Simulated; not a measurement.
# Sr6Cd12Sb12, r2SCAN: a self-consistent calculation at fixed positions

Program: an electronic-structure code (development build), plane waves with its own PAW datasets. The cell is a slab in vacuum. It was generated, and needn't be a real material.

## Input

Lengths are in Å, energies in eV and positions fractional. Keys for the starting density, mixing and convergence are left out.

```yaml
crystal:
  lattice:
    - [9.201187, 0.0, 0.0]
    - [1.225267, 4.592586, 0.0]
    - [0.0, 0.0, 37.64452001]
  atoms:
    - { symbol: Sr, position: [0.882658, 0.812581, 0.25496203] }
    - { symbol: Sr, position: [0.673533, 0.413616, 0.35227285] }
    - { symbol: Sr, position: [0.452569, 0.989008, 0.44728762] }
    - { symbol: Sr, position: [0.257946, 0.612447, 0.54733899] }
    - { symbol: Sr, position: [0.028168, 0.255217, 0.6452345] }
    - { symbol: Sr, position: [0.810279, 0.841719, 0.74041597] }
    - { symbol: Cd, position: [0.47532, 0.993343, 0.27792331] }
    - { symbol: Cd, position: [0.242802, 0.600527, 0.38063572] }
    - { symbol: Cd, position: [0.016105, 0.276476, 0.47797902] }
    - { symbol: Cd, position: [0.820192, 0.869895, 0.57390333] }
    - { symbol: Cd, position: [0.605562, 0.435976, 0.67595668] }
    - { symbol: Cd, position: [0.393591, 0.095321, 0.77420352] }
    - { symbol: Cd, position: [0.33246, 0.58461, 0.22579648] }
    - { symbol: Cd, position: [0.116564, 0.20515, 0.32443739] }
    - { symbol: Cd, position: [0.890541, 0.80168, 0.41718006] }
    - { symbol: Cd, position: [0.676028, 0.402795, 0.52001045] }
    - { symbol: Cd, position: [0.488071, 0.034972, 0.61384728] }
    - { symbol: Cd, position: [0.279063, 0.630023, 0.71221808] }
    - { symbol: Sb, position: [0.162159, 0.159563, 0.24688057] }
    - { symbol: Sb, position: [0.945878, 0.777375, 0.34834838] }
    - { symbol: Sb, position: [0.735067, 0.378803, 0.44363926] }
    - { symbol: Sb, position: [0.522695, 0.970469, 0.54102872] }
    - { symbol: Sb, position: [0.304272, 0.615611, 0.64066892] }
    - { symbol: Sb, position: [0.091046, 0.187205, 0.73259951] }
    - { symbol: Sb, position: [0.628742, 0.42499, 0.26240066] }
    - { symbol: Sb, position: [0.431856, 0.038233, 0.35737782] }
    - { symbol: Sb, position: [0.182744, 0.680484, 0.45903796] }
    - { symbol: Sb, position: [0.968374, 0.263022, 0.55816099] }
    - { symbol: Sb, position: [0.767717, 0.853751, 0.64999328] }
    - { symbol: Sb, position: [0.566137, 0.489266, 0.74986513] }
kpoints:
  mp_grid: { grid: [2, 4, 1], shift: [0.5, 0.5, 0.0] }
magnetization:
  spin_polarized: false
scf:
  occupations: { method: gaussian, width: 0.1831 }
  lower_state_search: "off"
hamiltonian:
  pseudopotentials: { kind: paw }
  xc: r2scan
efield:
  axis: 3
  dipole_correction: true
  amplitude: 0.16
basis:
  ecutwfc: 500
```

## Result

- Free energy: -198554.1369 eV per cell, -6618.4712 eV per atom (its zero depends on the PAW datasets)
- Energy extrapolated to zero smearing: -198554.1193 eV per cell
- Valence electrons: 480
- k-points at the start of the run: 4
- Spin: not polarised

Electrons near each atom are the smooth valence density's integral over a sphere (radii in Å: Sr 1.40, Cd 1.40, Sb 1.40). The spheres may overlap, only waves up to 11 Å⁻¹ are summed, and the values aren't ionic charges.

| Atom | Electrons |
|---|---|
| Sr 1 | 7.96 |
| Sr 2 | 8.01 |
| Sr 3 | 7.97 |
| Sr 4 | 7.96 |
| Sr 5 | 8.00 |
| Sr 6 | 7.98 |
| Cd 7 | 18.71 |
| Cd 8 | 18.64 |
| Cd 9 | 18.69 |
| Cd 10 | 18.77 |
| Cd 11 | 18.70 |
| Cd 12 | 18.57 |
| Cd 13 | 18.62 |
| Cd 14 | 18.64 |
| Cd 15 | 18.75 |
| Cd 16 | 18.71 |
| Cd 17 | 18.70 |
| Cd 18 | 18.72 |
| Sb 19 | 13.15 |
| Sb 20 | 13.25 |
| Sb 21 | 13.22 |
| Sb 22 | 13.26 |
| Sb 23 | 13.21 |
| Sb 24 | 13.13 |
| Sb 25 | 13.23 |
| Sb 26 | 13.21 |
| Sb 27 | 13.21 |
| Sb 28 | 13.24 |
| Sb 29 | 13.24 |
| Sb 30 | 13.21 |

Long-wave Fourier components of the smooth valence density, as its integral over the cell times exp(-iG·r), in electrons:

| h k l | d, Å | Re | Im |
|---|---|---|---|
| 0 0 1 | 37.645 | -252 | -2.54 |
| 0 0 2 | 18.822 | -68.2 | -2.45 |
| 0 0 3 | 12.548 | 62.4 | 3.62 |
| 0 0 4 | 9.411 | 59.0 | 2.48 |
| 1 0 0 | 8.890 | -28.4 | -16.3 |
| 1 0 1 | 8.652 | -34.1 | -50.9 |
| 1 0 -1 | 8.652 | 9.38 | 6.04 |
| 1 0 2 | 8.039 | 72.5 | 86.4 |
| 1 0 -2 | 8.039 | 28.1 | 24.8 |
| 0 0 5 | 7.529 | -9.54 | 0.06 |
| 1 0 3 | 7.254 | -30.0 | -39.2 |
| 1 0 -3 | 7.254 | 5.25 | 7.23 |
| 1 0 4 | 6.463 | -4.51 | 1.50 |
| 1 0 -4 | 6.463 | -32.0 | -25.9 |

This state isn't known to be the ground state.
